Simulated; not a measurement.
# Cl8PdHg2Rb2, a composed functional: a self-consistent calculation at fixed positions

Program: an electronic-structure code (development build), plane waves with its own PAW datasets. The cell is a known structure type with other elements put in, at an estimated volume. It was generated, and needn't be a real material.

## Input

Lengths are in Å, energies in eV and positions fractional. Keys for the starting density, mixing and convergence are left out.

```yaml
crystal:
  lattice:
    - [5.72466339, 3.42793943, 0.0]
    - [5.72466339, -3.42793943, 0.0]
    - [3.30334167, 0.0, -9.32834101]
  atoms:
    - { symbol: Cl, position: [0.9144, 0.9144, 0.695] }
    - { symbol: Cl, position: [0.0856, 0.0856, 0.305] }
    - { symbol: Pd, position: [0.0, 0.0, 0.0] }
    - { symbol: Cl, position: [0.3484, 0.3484, 0.4979] }
    - { symbol: Cl, position: [0.6516, 0.6516, 0.5021] }
    - { symbol: Cl, position: [0.8968, 0.373, 0.8663] }
    - { symbol: Cl, position: [0.627, 0.1032, 0.1337] }
    - { symbol: Cl, position: [0.1032, 0.627, 0.1337] }
    - { symbol: Cl, position: [0.373, 0.8968, 0.8663] }
    - { symbol: Hg, position: [0.1321, 0.1321, 0.6074] }
    - { symbol: Hg, position: [0.8679, 0.8679, 0.3926] }
    - { symbol: Rb, position: [0.3973, 0.3973, 0.8335] }
    - { symbol: Rb, position: [0.6027, 0.6027, 0.1665] }
kpoints:
  mp_grid: { grid: [3, 3, 2], shift: [0.0, 0.0, 0.0] }
magnetization:
  spin_polarized: false
scf:
  occupations: { method: fermi_dirac, width: 0.1271 }
  lower_state_search: "off"
hamiltonian:
  pseudopotentials: { kind: paw }
  xc: { exchange: { pbe: 0.67, rpw86: 0.33 }, correlation: pbe }
basis:
  ecutwfc: 420
```

## Result

- Free energy: -49917.5141 eV per cell, -3839.8088 eV per atom (its zero depends on the PAW datasets)
- Energy extrapolated to zero smearing: -49917.5122 eV per cell
- Valence electrons: 132
- k-points at the start of the run: 8
- Spin: not polarised

Electrons near each atom are the smooth valence density's integral over a sphere (radii in Å: Cl 1.28, Pd 1.40, Hg 1.40, Rb 1.40). The spheres may overlap, only waves up to 11 Å⁻¹ are summed, and the values aren't ionic charges.

| Atom | Electrons |
|---|---|
| Cl 1 | 6.20 |
| Cl 2 | 6.20 |
| Pd 3 | 17.35 |
| Cl 4 | 6.20 |
| Cl 5 | 6.20 |
| Cl 6 | 6.23 |
| Cl 7 | 6.23 |
| Cl 8 | 6.23 |
| Cl 9 | 6.23 |
| Hg 10 | 18.52 |
| Hg 11 | 18.52 |
| Rb 12 | 7.45 |
| Rb 13 | 7.45 |

Long-wave Fourier components of the smooth valence density, as its integral over the cell times exp(-iG·r), in electrons:

| h k l | d, Å | Re | Im |
|---|---|---|---|
| 0 0 1 | 9.328 | -4.23 | 0.00 |
| 1 0 0 | 5.787 | 32.3 | 0.00 |
| 0 1 0 | 5.787 | 32.3 | 0.00 |
| 1 1 1 | 5.541 | 37.4 | 0.00 |
| 1 1 0 | 5.396 | 15.0 | 0.00 |
| 1 0 1 | 5.367 | 14.2 | 0.00 |
| 0 1 1 | 5.367 | 14.2 | 0.00 |
| 0 0 2 | 4.664 | 15.7 | 0.00 |
| 1 0 -1 | 4.565 | -20.2 | 0.00 |
| 0 1 -1 | 4.565 | -20.2 | 0.00 |
| 1 1 2 | 4.312 | -9.35 | 0.00 |
| 1 1 -1 | 4.114 | 1.85 | 0.00 |
| 1 0 2 | 3.998 | -0.60 | 0.00 |
| 0 1 2 | 3.998 | -0.60 | 0.00 |

This state isn't known to be the ground state.
